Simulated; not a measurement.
# Lu2P2O8, a composed functional: a self-consistent calculation at fixed positions

Program: an electronic-structure code (development build), plane waves with its own PAW datasets. The cell is strained, with displaced atoms. It was generated, and needn't be a real material.

## Input

Lengths are in Å, energies in eV and positions fractional. Keys for the starting density, mixing and convergence are left out.

```yaml
crystal:
  lattice:
    - [-3.592142, 3.390387, 3.050214]
    - [3.451403, -3.497585, 3.012019]
    - [3.531452, 3.436895, -3.172289]
  atoms:
    - { symbol: Lu, position: [0.907555, 0.13879, 0.744137] }
    - { symbol: Lu, position: [0.101591, 0.874742, 0.253413] }
    - { symbol: P, position: [0.63421, 0.362027, 0.2427] }
    - { symbol: P, position: [0.374477, 0.647037, 0.757816] }
    - { symbol: O, position: [0.654816, 0.203451, 0.436672] }
    - { symbol: O, position: [0.23809, 0.298443, 0.588772] }
    - { symbol: O, position: [0.297248, 0.209842, 0.063338] }
    - { symbol: O, position: [0.217511, 0.661024, 0.932787] }
    - { symbol: O, position: [0.336192, 0.75898, 0.567807] }
    - { symbol: O, position: [0.783586, 0.354601, 0.075609] }
    - { symbol: O, position: [0.681766, 0.752921, 0.904501] }
    - { symbol: O, position: [0.731551, 0.683926, 0.406244] }
kpoints:
  mp_grid: { grid: [4, 4, 4], shift: [0.0, 0.5, 0.0] }
magnetization:
  spin_polarized: false
scf:
  occupations: { method: fermi_dirac }
  lower_state_search: "off"
hamiltonian:
  pseudopotentials: { kind: paw }
  xc: { exchange: r2scan, correlation: pbesol }
basis:
  ecutwfc: 500
```

## Result

- Free energy: -35610.1723 eV per cell, -2967.5144 eV per atom (its zero depends on the PAW datasets)
- Energy extrapolated to zero smearing: -35610.1723 eV per cell
- Valence electrons: 108
- k-points at the start of the run: 32
- Spin: not polarised

Electrons near each atom are the smooth valence density's integral over a sphere (radii in Å: Lu 1.40, P 1.39, O 0.95). The spheres may overlap, only waves up to 11 Å⁻¹ are summed, and the values aren't ionic charges.

| Atom | Electrons |
|---|---|
| Lu 1 | 22.85 |
| Lu 2 | 22.74 |
| P 3 | 9.41 |
| P 4 | 10.38 |
| O 5 | 5.87 |
| O 6 | 5.93 |
| O 7 | 6.00 |
| O 8 | 5.92 |
| O 9 | 6.06 |
| O 10 | 5.99 |
| O 11 | 6.10 |
| O 12 | 5.95 |

Long-wave Fourier components of the smooth valence density, as its integral over the cell times exp(-iG·r), in electrons:

| h k l | d, Å | Re | Im |
|---|---|---|---|
| 1 -1 0 | 4.925 | 4.55 | 0.48 |
| 0 0 1 | 4.833 | -0.79 | 0.75 |
| 1 0 -1 | 4.682 | 13.1 | -1.24 |
| 0 1 -1 | 4.612 | -21.9 | 1.88 |
| 0 1 0 | 4.471 | 17.4 | -0.59 |
| 1 0 0 | 4.449 | 21.9 | -1.35 |
| 1 -1 -1 | 3.488 | 47.4 | -2.64 |
| 1 -1 1 | 3.412 | -47.3 | -1.96 |
| 1 1 -1 | 3.027 | -8.52 | -0.47 |
| 1 0 -2 | 2.813 | -17.0 | 0.82 |
| 2 -1 -1 | 2.809 | 19.2 | -0.61 |
| 0 1 -2 | 2.778 | -7.74 | -0.17 |
| 1 -2 1 | 2.764 | -14.5 | -0.60 |
| 1 -2 0 | 2.752 | -10.3 | -1.54 |

This state isn't known to be the ground state.
